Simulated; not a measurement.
# Si2In4S8, a composed functional: a self-consistent calculation at fixed positions

Program: an electronic-structure code (development build), plane waves with its own PAW datasets. The cell is a known structure type with other elements put in, then strained and with its atoms displaced. It was generated, and needn't be a real material.

## Input

Lengths are in Å, energies in eV and positions fractional. Keys for the starting density, mixing and convergence are left out.

```yaml
crystal:
  lattice:
    - [0.016084, 5.342632, 5.188361]
    - [5.318947, 0.028868, 5.175577]
    - [5.345073, 5.355975, 0.002742]
  atoms:
    - { symbol: Si, position: [0.994609, 0.995637, 0.999834] }
    - { symbol: Si, position: [0.245398, 0.242551, 0.265949] }
    - { symbol: In, position: [0.621609, 0.61995, 0.634491] }
    - { symbol: In, position: [0.116805, 0.636252, 0.618531] }
    - { symbol: In, position: [0.627436, 0.632811, 0.12499] }
    - { symbol: In, position: [0.625534, 0.124728, 0.618726] }
    - { symbol: S, position: [0.396597, 0.392625, 0.37967] }
    - { symbol: S, position: [0.411827, 0.877261, 0.846998] }
    - { symbol: S, position: [0.369052, 0.396274, 0.835277] }
    - { symbol: S, position: [0.868623, 0.412503, 0.871069] }
    - { symbol: S, position: [0.844912, 0.389926, 0.382486] }
    - { symbol: S, position: [0.848961, 0.871439, 0.859926] }
    - { symbol: S, position: [0.390538, 0.828075, 0.390098] }
    - { symbol: S, position: [0.851937, 0.865177, 0.417615] }
kpoints:
  mp_grid: { grid: [3, 3, 3], shift: [0.0, 0.0, 0.0] }
magnetization:
  spin_polarized: false
scf:
  occupations: { method: tetrahedron }
  lower_state_search: "off"
hamiltonian:
  pseudopotentials: { kind: paw }
  xc: { exchange: r2scan, correlation: pbe }
basis:
  ecutwfc: 500
```

## Result

- Free energy: -30975.6717 eV per cell, -2212.5480 eV per atom (its zero depends on the PAW datasets)
- Valence electrons: 108
- k-points at the start of the run: 14
- Spin: not polarised

Electrons near each atom are the smooth valence density's integral over a sphere (radii in Å: Si 1.40, In 1.40, S 1.32). The spheres may overlap, only waves up to 11 Å⁻¹ are summed, and the values aren't ionic charges.

| Atom | Electrons |
|---|---|
| Si 1 | 2.88 |
| Si 2 | 2.90 |
| In 3 | 11.54 |
| In 4 | 11.62 |
| In 5 | 11.62 |
| In 6 | 11.64 |
| S 7 | 5.52 |
| S 8 | 5.52 |
| S 9 | 5.47 |
| S 10 | 5.50 |
| S 11 | 5.51 |
| S 12 | 5.56 |
| S 13 | 5.55 |
| S 14 | 5.55 |

Long-wave Fourier components of the smooth valence density, as its integral over the cell times exp(-iG·r), in electrons:

| h k l | d, Å | Re | Im |
|---|---|---|---|
| 1 1 1 | 6.113 | -16.7 | -16.7 |
| 0 0 1 | 6.109 | -16.6 | 16.0 |
| 1 0 0 | 6.089 | -15.8 | 16.6 |
| 0 1 0 | 6.069 | -15.2 | 16.8 |
| 1 0 1 | 5.335 | 0.50 | 0.18 |
| 0 1 1 | 5.324 | -0.99 | 0.32 |
| 1 1 0 | 5.181 | -0.82 | 0.05 |
| 1 1 2 | 3.783 | 4.10 | 1.70 |
| 1 -1 0 | 3.753 | 3.81 | 0.63 |
| 2 1 1 | 3.722 | 3.99 | -0.38 |
| 1 0 -1 | 3.716 | 3.90 | 0.42 |
| 0 1 -1 | 3.711 | 3.86 | -0.79 |
| 1 2 1 | 3.709 | 4.11 | -1.89 |
| 2 1 2 | 3.217 | 11.8 | -12.9 |

This state isn't known to be the ground state.
